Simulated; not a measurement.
# N2Sn5Ge, r2SCAN: a self-consistent calculation at fixed positions

Program: an electronic-structure code (development build), plane waves with its own PAW datasets. The cell is a crystal's, with a point defect. It was generated, and needn't be a real material.

## Input

Lengths are in Å, energies in eV and positions fractional. Keys for the starting density, mixing and convergence are left out.

```yaml
crystal:
  lattice:
    - [8.382039, -0.019521, -0.027543]
    - [-0.00976, 4.194882, 0.004206]
    - [-0.013772, 0.004206, 4.186033]
  atoms:
    - { symbol: "N", position: [0.999842, 0.957611, 0.970241] }
    - { symbol: "N", position: [0.523579, 0.954115, 0.003846] }
    - { symbol: Sn, position: [0.987054, 0.466198, 0.472745] }
    - { symbol: Sn, position: [0.504694, 0.500151, 0.456558] }
    - { symbol: Sn, position: [0.24902, 0.984341, 0.514317] }
    - { symbol: Sn, position: [0.757071, 0.964306, 0.514378] }
    - { symbol: Ge, position: [0.234121, 0.487218, 0.037719] }
    - { symbol: Sn, position: [0.751787, 0.529824, 0.014312] }
kpoints:
  mp_grid: { grid: [2, 4, 4], shift: [0.0, 0.0, 0.5] }
magnetization:
  spin_polarized: false
scf:
  occupations: { method: gaussian, width: 0.0372 }
  lower_state_search: "off"
hamiltonian:
  pseudopotentials: { kind: paw }
  xc: r2scan
total_charge: -1
basis:
  ecutwfc: 500
```

## Result

- Free energy: -35242.3918 eV per cell, -4405.2990 eV per atom (its zero depends on the PAW datasets)
- Energy extrapolated to zero smearing: -35242.3902 eV per cell
- Valence electrons: 95
- k-points at the start of the run: 16
- Spin: not polarised

Electrons near each atom are the smooth valence density's integral over a sphere (radii in Å: N 1.02, Sn 1.40, Ge 1.40). The spheres may overlap, only waves up to 11 Å⁻¹ are summed, and the values aren't ionic charges.

| Atom | Electrons |
|---|---|
| N 1 | 4.47 |
| N 2 | 4.47 |
| Sn 3 | 12.44 |
| Sn 4 | 12.37 |
| Sn 5 | 12.29 |
| Sn 6 | 12.49 |
| Ge 7 | 12.86 |
| Sn 8 | 12.49 |

Long-wave Fourier components of the smooth valence density, as its integral over the cell times exp(-iG·r), in electrons:

| h k l | d, Å | Re | Im |
|---|---|---|---|
| 1 0 0 | 8.382 | 2.11 | 1.84 |
| 0 1 0 | 4.195 | -13.4 | 4.37 |
| 2 0 0 | 4.191 | -13.3 | -1.35 |
| 0 0 1 | 4.186 | -11.0 | -5.56 |
| 1 -1 0 | 3.758 | 3.41 | 2.62 |
| 1 0 -1 | 3.755 | 1.88 | -2.90 |
| 1 1 0 | 3.744 | -4.23 | -1.50 |
| 1 0 1 | 3.735 | -0.99 | 0.20 |
| 2 -1 0 | 2.972 | -8.11 | 3.75 |
| 2 0 -1 | 2.971 | -9.62 | -2.65 |
| 0 1 1 | 2.966 | -11.6 | 10.1 |
| 0 1 -1 | 2.960 | -10.2 | -6.74 |
| 2 1 0 | 2.958 | -7.65 | -2.59 |
| 2 0 1 | 2.952 | -10.4 | -5.51 |

This state isn't known to be the ground state.
